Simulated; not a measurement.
# Ti2Ge2Er2, a composed functional: a self-consistent calculation at fixed positions

Program: an electronic-structure code (development build), plane waves with its own PAW datasets. The cell matches entry 1532022 of the Crystallography Open Database, at 0.994 times its volume per atom.

## Input

Lengths are in Å, energies in eV and positions fractional. Keys for the starting density, mixing and convergence are left out.

```yaml
crystal:
  lattice:
    - [4.00269666, 0.0, 0.0]
    - [0.0, 4.00269666, 0.0]
    - [0.0, 0.0, 7.52786007]
  atoms:
    - { symbol: Ti, position: [0.75, 0.25, 0.0] }
    - { symbol: Ti, position: [0.25, 0.75, 0.0] }
    - { symbol: Ge, position: [0.25, 0.25, 0.2491] }
    - { symbol: Ge, position: [0.75, 0.75, 0.7509] }
    - { symbol: Er, position: [0.25, 0.25, 0.6569] }
    - { symbol: Er, position: [0.75, 0.75, 0.3431] }
kpoints:
  mp_grid: { grid: [3, 3, 1], shift: [0, 0, 0] }
magnetization:
  spin_polarized: false
scf:
  occupations: { method: cold, width: 0.137 }
hamiltonian:
  pseudopotentials: { kind: paw }
  xc:
    exchange: hjs_pbesol
    correlation: pbesol
    exx: { coeff: 0.348, omega: 0.295 }
basis:
  ecutwfc: 420
```

## Result

The hybrid ran on the mesh above. Its free energy and density were then corrected to a 5×5×3 mesh, by adding the change that a PBEsol run showed between the two meshes.

- Free energy: -37534.7300 eV per cell, -6255.7883 eV per atom (its zero depends on the PAW datasets)
- Valence electrons: 96
- Spin: not polarised

Electrons near each atom are the smooth valence density's integral over a sphere (radii in Å: Ti 1.40, Ge 1.40, Er 1.40). The spheres may overlap, only waves up to 11 Å⁻¹ are summed, and the values aren't ionic charges.

| Atom | Electrons |
|---|---|
| Ti 1 | 10.87 |
| Ti 2 | 10.87 |
| Ge 3 | 13.22 |
| Ge 4 | 13.22 |
| Er 5 | 20.15 |
| Er 6 | 20.15 |

Long-wave Fourier components of the smooth valence density, as its integral over the cell times exp(-iG·r), in electrons:

| h k l | d, Å | Re | Im |
|---|---|---|---|
| 0 0 1 | 7.528 | -0.33 | 0.00 |
| 0 0 2 | 3.764 | -18.0 | 0.00 |
| 0 1 1 | 3.534 | 5.64 | 0.00 |
| 0 1 -1 | 3.534 | -5.64 | 0.00 |
| 1 0 1 | 3.534 | 5.64 | 0.00 |
| 1 0 -1 | 3.534 | -5.64 | 0.00 |
| 1 1 0 | 2.830 | -33.5 | 0.00 |
| 1 -1 0 | 2.830 | 33.4 | 0.00 |
| 0 1 2 | 2.742 | -25.5 | 0.00 |
| 0 1 -2 | 2.742 | 25.5 | 0.00 |
| 1 0 2 | 2.742 | -25.5 | 0.00 |
| 1 0 -2 | 2.742 | 25.5 | 0.00 |
| 1 1 1 | 2.649 | 27.6 | 0.00 |
| 1 1 -1 | 2.649 | 27.6 | 0.00 |

A later search on this cell and these settings reached a lower state, so the state above isn't the ground state.
